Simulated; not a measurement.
# LuN, r2SCAN: a self-consistent calculation at fixed positions

Program: an electronic-structure code (development build), plane waves with its own PAW datasets. The cell is strained, with displaced atoms. It was generated, and needn't be a real material.

## Input

Lengths are in Å, energies in eV and positions fractional. Keys for the starting density, mixing and convergence are left out.

```yaml
crystal:
  lattice:
    - [0.036947, 2.512831, 2.455557]
    - [2.271753, 0.105342, 2.387162]
    - [2.304054, 2.476737, 0.073041]
  atoms:
    - { symbol: Lu, position: [0.943318, 0.905217, 0.102494] }
    - { symbol: "N", position: [0.535437, 0.41036, 0.603678] }
kpoints:
  mp_grid: { grid: [7, 7, 7], shift: [0.0, 0.0, 0.0] }
magnetization:
  spin_polarized: false
scf:
  occupations: { method: tetrahedron }
  lower_state_search: "off"
hamiltonian:
  pseudopotentials: { kind: paw }
  xc: r2scan
basis:
  ecutwfc: 500
```

## Result

- Free energy: -15132.4257 eV per cell, -7566.2129 eV per atom (its zero depends on the PAW datasets)
- Valence electrons: 30
- k-points at the start of the run: 172
- Spin: not polarised

Electrons near each atom are the smooth valence density's integral over a sphere (radii in Å: Lu 1.40, N 1.02). The spheres may overlap, only waves up to 11 Å⁻¹ are summed, and the values aren't ionic charges.

| Atom | Electrons |
|---|---|
| Lu 1 | 23.27 |
| N 2 | 5.00 |

Long-wave Fourier components of the smooth valence density, as the integral over the cell of the density times exp(-iG·r), in electrons:

| h k l | d, Å | Re | Im |
|---|---|---|---|
| 1 1 1 | 2.807 | 12.6 | 6.06 |
| 1 0 0 | 2.748 | 12.1 | 6.44 |
| 0 0 1 | 2.700 | 10.4 | -7.74 |
| 0 1 0 | 2.651 | 10.5 | 7.27 |
| 1 0 1 | 2.438 | 16.3 | -6.52 |
| 1 1 0 | 2.382 | 11.2 | 12.9 |
| 0 1 1 | 2.269 | 16.7 | -0.92 |
| 2 1 1 | 1.756 | 9.85 | 5.84 |
| 1 1 2 | 1.686 | 10.4 | -4.53 |
| 0 1 -1 | 1.656 | 3.71 | 10.7 |
| 1 2 1 | 1.643 | 7.36 | 8.05 |
| 1 0 -1 | 1.642 | 6.50 | 8.81 |
| 1 -1 0 | 1.637 | 10.4 | -3.23 |
| 2 1 2 | 1.494 | 8.19 | 1.06 |

This state isn't known to be the ground state.
